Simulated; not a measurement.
# TmIn3Cd2Br4, r2SCAN: a self-consistent calculation at fixed positions

Program: an electronic-structure code (development build), plane waves with its own PAW datasets. The cell is a stack of two films. It was generated, and needn't be a real material.

## Input

Lengths are in Å, energies in eV and positions fractional. Keys for the starting density, mixing and convergence are left out.

```yaml
crystal:
  lattice:
    - [4.347757, 0.03663, -0.032137]
    - [0.03663, 4.384814, -0.001934]
    - [-0.118559, -0.007136, 16.083657]
  atoms:
    - { symbol: Tm, position: [0.097919, 0.664976, 0.083507] }
    - { symbol: In, position: [0.589734, 0.672554, 0.241882] }
    - { symbol: In, position: [0.587873, 0.160107, 0.094446] }
    - { symbol: In, position: [0.076326, 0.188118, 0.244888] }
    - { symbol: Cd, position: [0.491057, 0.496615, 0.923866] }
    - { symbol: Cd, position: [0.986155, 0.017481, 0.600537] }
    - { symbol: Br, position: [0.472745, 0.969212, 0.381714] }
    - { symbol: Br, position: [0.47025, 0.002317, 0.693267] }
    - { symbol: Br, position: [0.9888, 0.483746, 0.523595] }
    - { symbol: Br, position: [0.012481, 0.49613, 0.841506] }
kpoints:
  mp_grid: { grid: [4, 4, 2], shift: [0.0, 0.0, 0.5] }
magnetization:
  spin_polarized: false
scf:
  occupations: { method: fermi_dirac }
  lower_state_search: standard
hamiltonian:
  pseudopotentials: { kind: paw }
  xc: r2scan
basis:
  ecutwfc: 500
```

## Result

- Free energy: -57470.6099 eV per cell, -5747.0610 eV per atom (its zero depends on the PAW datasets)
- Energy extrapolated to zero smearing: -57470.4295 eV per cell
- Valence electrons: 130
- k-points at the start of the run: 16
- Spin: not polarised

Electrons near each atom are the smooth valence density's integral over a sphere (radii in Å: Tm 1.40, In 1.40, Cd 1.40, Br 1.40). The spheres may overlap, only waves up to 11 Å⁻¹ are summed, and the values aren't ionic charges.

| Atom | Electrons |
|---|---|
| Tm 1 | 20.87 |
| In 2 | 11.45 |
| In 3 | 11.55 |
| In 4 | 11.42 |
| Cd 5 | 18.74 |
| Cd 6 | 18.73 |
| Br 7 | 6.07 |
| Br 8 | 6.13 |
| Br 9 | 6.19 |
| Br 10 | 6.15 |

Long-wave Fourier components of the smooth valence density, as its integral over the cell times exp(-iG·r), in electrons:

| h k l | d, Å | Re | Im |
|---|---|---|---|
| 0 0 1 | 16.082 | 22.3 | -14.6 |
| 0 0 2 | 8.041 | 7.17 | -28.2 |
| 0 0 3 | 5.361 | 0.74 | 20.4 |
| 0 1 0 | 4.384 | -5.49 | 5.53 |
| 1 0 0 | 4.347 | 7.24 | -6.15 |
| 0 1 -1 | 4.231 | -38.8 | 6.59 |
| 0 1 1 | 4.229 | -28.7 | 9.51 |
| 1 0 -1 | 4.212 | -16.4 | -8.32 |
| 1 0 1 | 4.181 | -19.7 | -4.62 |
| 0 0 4 | 4.021 | -18.5 | -13.8 |
| 0 1 -2 | 3.850 | -15.5 | 28.9 |
| 0 1 2 | 3.848 | -7.05 | -20.6 |
| 1 0 -2 | 3.848 | 6.17 | 27.9 |
| 1 0 2 | 3.801 | 2.66 | -33.9 |

This state isn't known to be the ground state.
